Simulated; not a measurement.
# Na2Rb4O8, PBE: a self-consistent calculation at fixed positions

Program: an electronic-structure code (development build), plane waves with its own PAW datasets. The cell is a known structure type with other elements put in, at an estimated volume. It was generated, and needn't be a real material.

## Input

Lengths are in Å, energies in eV and positions fractional. Keys for the starting density, mixing and convergence are left out.

```yaml
crystal:
  lattice:
    - [0.0, 6.389514, 0.0]
    - [6.550453, -3.194757, 0.0]
    - [3.467433, 0.0, -7.224147]
  atoms:
    - { symbol: Na, position: [0.174, 0.348, 0.773] }
    - { symbol: Na, position: [0.826, 0.652, 0.227] }
    - { symbol: Rb, position: [0.515, 0.03, 0.763] }
    - { symbol: Rb, position: [0.485, 0.97, 0.237] }
    - { symbol: O, position: [0.336, 0.672, 0.623] }
    - { symbol: O, position: [0.664, 0.328, 0.377] }
    - { symbol: O, position: [0.084, 0.168, 0.649] }
    - { symbol: O, position: [0.916, 0.832, 0.351] }
    - { symbol: Rb, position: [0.848, 0.696, 0.731] }
    - { symbol: Rb, position: [0.152, 0.304, 0.269] }
    - { symbol: O, position: [0.38, 0.282, 0.926] }
    - { symbol: O, position: [0.098, 0.718, 0.074] }
    - { symbol: O, position: [0.62, 0.718, 0.074] }
    - { symbol: O, position: [0.902, 0.282, 0.926] }
kpoints:
  mp_grid: { grid: [3, 3, 3], shift: [0.0, 0.0, 0.0] }
magnetization:
  spin_polarized: false
scf:
  occupations: { method: gaussian, width: 0.046 }
  lower_state_search: "off"
hamiltonian:
  pseudopotentials: { kind: paw }
  xc: pbe
basis:
  ecutwfc: 420
```

## Result

- Free energy: -20556.3965 eV per cell, -1468.3140 eV per atom (its zero depends on the PAW datasets)
- Energy extrapolated to zero smearing: -20556.3544 eV per cell
- Valence electrons: 102
- k-points at the start of the run: 10
- Spin: not polarised

Electrons near each atom are the smooth valence density's integral over a sphere (radii in Å: Na 1.40, Rb 1.40, O 0.95). The spheres may overlap, only waves up to 11 Å⁻¹ are summed, and the values aren't ionic charges.

| Atom | Electrons |
|---|---|
| Na 1 | 9.85 |
| Na 2 | 9.85 |
| Rb 3 | 7.46 |
| Rb 4 | 7.46 |
| O 5 | 5.30 |
| O 6 | 5.30 |
| O 7 | 5.33 |
| O 8 | 5.33 |
| Rb 9 | 7.46 |
| Rb 10 | 7.46 |
| O 11 | 5.30 |
| O 12 | 5.30 |
| O 13 | 5.30 |
| O 14 | 5.30 |

Long-wave Fourier components of the smooth valence density, as its integral over the cell times exp(-iG·r), in electrons:

| h k l | d, Å | Re | Im |
|---|---|---|---|
| 0 0 1 | 7.224 | 7.40 | 0.00 |
| 0 1 1 | 6.025 | 10.2 | 0.00 |
| 0 1 0 | 5.905 | -4.44 | 0.00 |
| 1 0 0 | 5.620 | 6.51 | 0.00 |
| 1 -1 0 | 5.620 | 6.51 | 0.00 |
| 1 0 1 | 4.958 | 11.9 | 0.00 |
| 1 -1 -1 | 4.958 | 11.9 | 0.00 |
| 1 0 -1 | 4.050 | -15.0 | 0.00 |
| 1 -1 1 | 4.050 | -15.0 | 0.00 |
| 0 1 2 | 3.930 | 19.6 | 0.00 |
| 0 1 -1 | 3.831 | -16.4 | 0.00 |
| 0 0 2 | 3.612 | -24.7 | 0.00 |
| 1 1 1 | 3.587 | -8.67 | 0.00 |
| 1 -2 -1 | 3.587 | -8.67 | 0.00 |

This state isn't known to be the ground state.
